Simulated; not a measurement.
# Se4Si2, a composed functional: a self-consistent calculation at fixed positions

Program: an electronic-structure code (development build), plane waves with its own PAW datasets. The cell matches entry 7222931 of the Crystallography Open Database, at 1.008 times its volume per atom.

## Input

Lengths are in Å, energies in eV and positions fractional. Keys for the starting density, mixing and convergence are left out.

```yaml
crystal:
  lattice:
    - [0.0, 5.774541, 0.0]
    - [6.045222, 0.0, 0.0]
    - [3.022611, 2.88727, -4.892319]
  atoms:
    - { symbol: Se, position: [0.202, 0.121, 0.0] }
    - { symbol: Se, position: [0.798, 0.879, 0.0] }
    - { symbol: Se, position: [0.298, 0.621, 0.0] }
    - { symbol: Se, position: [0.702, 0.379, 0.0] }
    - { symbol: Si, position: [0.25, 0.25, 0.5] }
    - { symbol: Si, position: [0.75, 0.75, 0.5] }
kpoints:
  mp_grid: { grid: [4, 4, 4], shift: [0.0, 0.0, 0.5] }
magnetization:
  spin_polarized: false
scf:
  occupations: { method: fermi_dirac }
  lower_state_search: "off"
hamiltonian:
  pseudopotentials: { kind: paw }
  xc:
    exchange: { pbe: { weight: 1.0, kappa: 0.669, mu: 0.2545 } }
    correlation: lda
basis:
  ecutwfc: 420
```

## Result

- Free energy: -23392.7593 eV per cell, -3898.7932 eV per atom (its zero depends on the PAW datasets)
- Energy extrapolated to zero smearing: -23392.6587 eV per cell
- Valence electrons: 72
- k-points at the start of the run: 17
- Spin: not polarised

Electrons near each atom are the smooth valence density's integral over a sphere (radii in Å: Se 1.40, Si 1.40). The spheres may overlap, only waves up to 11 Å⁻¹ are summed, and the values aren't ionic charges.

| Atom | Electrons |
|---|---|
| Se 1 | 14.80 |
| Se 2 | 14.80 |
| Se 3 | 14.80 |
| Se 4 | 14.80 |
| Si 5 | 2.72 |
| Si 6 | 2.72 |

Long-wave Fourier components of the smooth valence density, as its integral over the cell times exp(-iG·r), in electrons:

| h k l | d, Å | Re | Im |
|---|---|---|---|
| 0 0 1 | 4.892 | 49.7 | 0.00 |
| 1 1 1 | 4.176 | 14.9 | 0.00 |
| 1 -1 0 | 4.176 | 14.9 | 0.00 |
| 1 1 0 | 3.176 | 7.32 | 0.00 |
| 1 1 2 | 3.176 | 7.32 | 0.00 |
| 1 -1 1 | 3.176 | 7.32 | 0.00 |
| 1 -1 -1 | 3.176 | 7.32 | 0.00 |
| 0 2 1 | 3.023 | 4.36 | 0.00 |
| 2 0 1 | 2.887 | -33.1 | 0.00 |
| 1 2 2 | 2.583 | -37.4 | 0.00 |
| 1 -2 0 | 2.583 | 37.4 | 0.00 |
| 1 2 1 | 2.583 | -37.4 | 0.00 |
| 1 -2 -1 | 2.583 | 37.4 | 0.00 |
| 0 2 0 | 2.571 | 0.78 | 0.00 |

This state isn't known to be the ground state.
